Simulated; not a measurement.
# PHg, PBE with spin-orbit coupling: a self-consistent calculation at fixed positions

Program: an electronic-structure code (development build), plane waves with its own PAW datasets. The cell is a known structure type with other elements put in, at an estimated volume. It was generated, and needn't be a real material.

## Input

Lengths are in Å, energies in eV and positions fractional. Keys for the starting density, mixing and convergence are left out.

```yaml
crystal:
  lattice:
    - [0.0, 2.942003, 2.942003]
    - [2.942003, 0.0, 2.942003]
    - [2.942003, 2.942003, 0.0]
  atoms:
    - { symbol: P, position: [0.25, 0.25, 0.25] }
    - { symbol: Hg, position: [0.0, 0.0, 0.0] }
kpoints:
  mp_grid: { grid: [5, 5, 5], shift: [0.0, 0.0, 0.0] }
magnetization:
  noncollinear: true
  spin_orbit: true
scf:
  occupations: { method: fermi_dirac }
hamiltonian:
  pseudopotentials: { kind: paw_fr }
  xc: pbe
basis:
  ecutwfc: 420
```

## Result

- Free energy: -14609.0632 eV per cell, -7304.5316 eV per atom (its zero depends on the PAW datasets)
- Energy extrapolated to zero smearing: -14609.0455 eV per cell
- Valence electrons: 25
- k-points at the start of the run: 10
- Spin: spinor wavefunctions, with every site's spin moment under 0.01 μB

Electrons near each atom are the smooth valence density's integral over a sphere (radii in Å: P 1.39, Hg 1.40). The spheres may overlap, only waves up to 11 Å⁻¹ are summed, and the values aren't ionic charges.

| Atom | Electrons |
|---|---|
| P 1 | 4.39 |
| Hg 2 | 18.69 |

Long-wave Fourier components of the smooth valence density, as its integral over the cell times exp(-iG·r), in electrons:

| h k l | d, Å | Re | Im |
|---|---|---|---|
| 0 0 1 | 3.397 | 13.7 | -2.18 |
| 0 1 0 | 3.397 | 13.7 | -2.18 |
| 1 0 0 | 3.397 | 13.7 | -2.18 |
| 1 1 1 | 3.397 | 13.7 | 2.18 |
| 0 1 1 | 2.942 | 10.6 | 0.00 |
| 1 0 1 | 2.942 | 10.6 | 0.00 |
| 1 1 0 | 2.942 | 10.6 | 0.00 |
| 0 1 -1 | 2.080 | 8.62 | 0.00 |
| 1 0 -1 | 2.080 | 8.62 | 0.00 |
| 1 1 2 | 2.080 | 8.62 | 0.00 |
| 1 2 1 | 2.080 | 8.62 | 0.00 |
| 1 -1 0 | 2.080 | 8.62 | 0.00 |
| 2 1 1 | 2.080 | 8.62 | 0.00 |
| 0 1 2 | 1.774 | 6.22 | 0.02 |

This state isn't known to be the ground state.
